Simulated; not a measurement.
# Pb2Ti2O6, r2SCAN: a self-consistent calculation at fixed positions

Program: an electronic-structure code (development build), plane waves with its own PAW datasets. The cell matches entry 1011028 of the Crystallography Open Database, at 1.039 times its volume per atom.

## Input

Lengths are in Å, energies in eV and positions fractional. Keys for the starting density, mixing and convergence are left out.

```yaml
crystal:
  lattice:
    - [4.05097391, 0.0, 0.0]
    - [0.0, 4.26466278, 0.0]
    - [0.0, 0.0, 7.84876195]
  atoms:
    - { symbol: Pb, position: [0.0, 0.0, 0.0] }
    - { symbol: Pb, position: [0.0, 0.0, 0.5] }
    - { symbol: Ti, position: [0.5, 0.5, 0.25] }
    - { symbol: Ti, position: [0.5, 0.5, 0.75] }
    - { symbol: O, position: [0.5, 0.5, 0.0] }
    - { symbol: O, position: [0.5, 0.5, 0.5] }
    - { symbol: O, position: [0.5, 0.0, 0.25] }
    - { symbol: O, position: [0.5, 0.0, 0.75] }
    - { symbol: O, position: [0.0, 0.5, 0.25] }
    - { symbol: O, position: [0.0, 0.5, 0.75] }
kpoints:
  mp_grid: { grid: [5, 4, 3], shift: [0.0, 0.0, 0.5] }
magnetization:
  spin_polarized: true
scf:
  occupations: { method: fermi_dirac, width: 0.0696 }
hamiltonian:
  pseudopotentials: { kind: paw }
  xc: r2scan
basis:
  ecutwfc: 500
```

## Result

- Free energy: -32270.6018 eV per cell, -3227.0602 eV per atom (its zero depends on the PAW datasets)
- Energy extrapolated to zero smearing: -32270.6018 eV per cell
- Valence electrons: 88
- k-points at the start of the run: 18
- Spin: collinear, with every site's spin moment under 0.01 μB

Electrons near each atom are the smooth valence density's integral over a sphere (radii in Å: Pb 1.40, Ti 1.40, O 0.95). The spheres may overlap, only waves up to 11 Å⁻¹ are summed, and the values aren't ionic charges.

| Atom | Electrons |
|---|---|
| Pb 1 | 11.70 |
| Pb 2 | 11.70 |
| Ti 3 | 11.36 |
| Ti 4 | 11.36 |
| O 5 | 5.71 |
| O 6 | 5.71 |
| O 7 | 5.62 |
| O 8 | 5.62 |
| O 9 | 5.67 |
| O 10 | 5.67 |

Long-wave Fourier components of the smooth valence density, as the integral over the cell of the density times exp(-iG·r), in electrons:

| h k l | d, Å | Re | Im |
|---|---|---|---|
| 0 1 0 | 4.265 | -8.71 | 0.00 |
| 1 0 0 | 4.051 | -8.69 | 0.00 |
| 0 0 2 | 3.924 | -8.68 | 0.00 |
| 1 1 0 | 2.937 | 19.5 | 0.00 |
| 1 -1 0 | 2.937 | 19.5 | 0.00 |
| 0 1 2 | 2.888 | 19.2 | 0.00 |
| 0 1 -2 | 2.888 | 19.2 | 0.00 |
| 1 0 2 | 2.819 | 18.7 | 0.00 |
| 1 0 -2 | 2.819 | 18.7 | 0.00 |
| 1 1 2 | 2.352 | 21.9 | 0.00 |
| 1 1 -2 | 2.352 | 21.9 | 0.00 |
| 1 -1 2 | 2.352 | 21.9 | 0.00 |
| 1 -1 -2 | 2.352 | 21.9 | 0.00 |
| 0 2 0 | 2.132 | 39.9 | 0.00 |

This state isn't known to be the ground state.
